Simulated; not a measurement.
# Zr2Mo4, r2SCAN: a self-consistent calculation at fixed positions

Program: an electronic-structure code (development build), plane waves with its own PAW datasets. The cell matches entry 1523586 of the Crystallography Open Database, at 0.965 times its volume per atom.

## Input

Lengths are in Å, energies in eV and positions fractional. Keys for the starting density, mixing and convergence are left out.

```yaml
crystal:
  lattice:
    - [0.0, 3.74562158, 3.74562158]
    - [3.74562158, 0.0, 3.74562158]
    - [3.74562158, 3.74562158, 0.0]
  atoms:
    - { symbol: Zr, position: [0.0, 0.0, 0.0] }
    - { symbol: Zr, position: [0.25, 0.25, 0.25] }
    - { symbol: Mo, position: [0.625, 0.625, 0.625] }
    - { symbol: Mo, position: [0.125, 0.625, 0.625] }
    - { symbol: Mo, position: [0.625, 0.625, 0.125] }
    - { symbol: Mo, position: [0.625, 0.125, 0.625] }
kpoints:
  mp_grid: { grid: [4, 4, 4], shift: [0.0, 0.0, 0.0] }
magnetization:
  spin_polarized: false
scf:
  occupations: { method: fermi_dirac, width: 0.0379 }
  lower_state_search: "off"
hamiltonian:
  pseudopotentials: { kind: paw }
  xc: r2scan
basis:
  ecutwfc: 500
```

## Result

- Free energy: -28261.2457 eV per cell, -4710.2076 eV per atom (its zero depends on the PAW datasets)
- Energy extrapolated to zero smearing: -28261.2454 eV per cell
- Valence electrons: 80
- k-points at the start of the run: 8
- Spin: not polarised

Electrons near each atom are the smooth valence density's integral over a sphere (radii in Å: Zr 1.40, Mo 1.40). The spheres may overlap, only waves up to 11 Å⁻¹ are summed, and the values aren't ionic charges.

| Atom | Electrons |
|---|---|
| Zr 1 | 10.02 |
| Zr 2 | 10.02 |
| Mo 3 | 12.96 |
| Mo 4 | 12.96 |
| Mo 5 | 12.96 |
| Mo 6 | 12.96 |

Long-wave Fourier components of the smooth valence density, as its integral over the cell times exp(-iG·r), in electrons:

| h k l | d, Å | Re | Im |
|---|---|---|---|
| 0 0 1 | 4.325 | -6.35 | 6.35 |
| 0 1 0 | 4.325 | -6.35 | 6.35 |
| 1 0 0 | 4.325 | -6.35 | 6.35 |
| 1 1 1 | 4.325 | -6.35 | -6.35 |
| 0 1 -1 | 2.649 | 10.0 | 0.00 |
| 1 0 -1 | 2.649 | 10.0 | 0.00 |
| 1 1 2 | 2.649 | 10.0 | 0.00 |
| 1 2 1 | 2.649 | 10.0 | 0.00 |
| 1 -1 0 | 2.649 | 10.0 | 0.00 |
| 2 1 1 | 2.649 | 10.0 | 0.00 |
| 0 1 2 | 2.259 | 11.4 | 11.4 |
| 0 2 1 | 2.259 | 11.4 | 11.4 |
| 1 0 2 | 2.259 | 11.4 | 11.4 |
| 1 1 -1 | 2.259 | 11.4 | -11.4 |

This state isn't known to be the ground state.
